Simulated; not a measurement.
# S2Cu2, r2SCAN +U: a self-consistent calculation at fixed positions

Program: an electronic-structure code (development build), plane waves with its own PAW datasets. The cell is a known structure type with other elements put in, at an estimated volume. It was generated, and needn't be a real material.

## Input

Lengths are in Å, energies in eV and positions fractional. Keys for the starting density, mixing and convergence are left out.

```yaml
crystal:
  lattice:
    - [2.58910251, 2.58910251, 5.17820502]
    - [5.17820502, 2.58910251, 2.58910251]
    - [2.58910251, 5.17820502, 2.58910251]
  atoms:
    - { symbol: S, position: [0.25, 0.25, 0.25] }
    - { symbol: S, position: [0.75, 0.75, 0.75] }
    - { symbol: Cu, position: [0.0, 0.0, 0.0] }
    - { symbol: Cu, position: [0.5, 0.5, 0.5] }
kpoints:
  mp_grid: { grid: [6, 6, 6], shift: [0.5, 0.5, 0.5] }
magnetization:
  spin_polarized: true
scf:
  occupations: { method: cold, width: 0.095 }
hamiltonian:
  pseudopotentials: { kind: paw }
  xc: r2scan
  hubbard:
    projectors: all-electron-ortho-atomic
    sites: [{ species: Cu, l: d, u_eff: 4.5 }]
basis:
  ecutwfc: 500
```

## Result

- Free energy: -15072.8017 eV per cell, -3768.2004 eV per atom (its zero depends on the PAW datasets)
- Energy extrapolated to zero smearing: -15072.8020 eV per cell
- Valence electrons: 50
- k-points at the start of the run: 28
- Spin: collinear, with every site's spin moment under 0.01 μB

Electrons near each atom are the smooth valence density's integral over a sphere (radii in Å: S 1.32, Cu 1.40). The spheres may overlap, only waves up to 11 Å⁻¹ are summed, and the values aren't ionic charges.

| Atom | Electrons |
|---|---|
| S 1 | 5.19 |
| S 2 | 5.19 |
| Cu 3 | 18.18 |
| Cu 4 | 18.18 |

Long-wave Fourier components of the smooth valence density, as its integral over the cell times exp(-iG·r), in electrons:

| h k l | d, Å | Re | Im |
|---|---|---|---|
| 0 1 1 | 2.990 | 24.0 | 0.00 |
| 1 0 1 | 2.990 | 24.0 | 0.00 |
| 2 2 2 | 2.990 | 24.0 | 0.00 |
| 1 1 0 | 2.990 | 24.0 | 0.00 |
| 1 1 2 | 2.589 | 30.9 | 0.00 |
| 1 2 1 | 2.589 | 30.9 | 0.00 |
| 2 1 1 | 2.589 | 30.9 | 0.00 |
| 0 1 -1 | 1.831 | 22.2 | 0.00 |
| 1 0 -1 | 1.831 | 22.2 | 0.00 |
| 1 -1 0 | 1.831 | 22.2 | 0.00 |
| 3 2 3 | 1.831 | 22.3 | 0.00 |
| 2 3 3 | 1.831 | 22.3 | 0.00 |
| 3 3 2 | 1.831 | 22.3 | 0.00 |
| 0 0 2 | 1.561 | 18.2 | 0.00 |

This state isn't known to be the ground state.
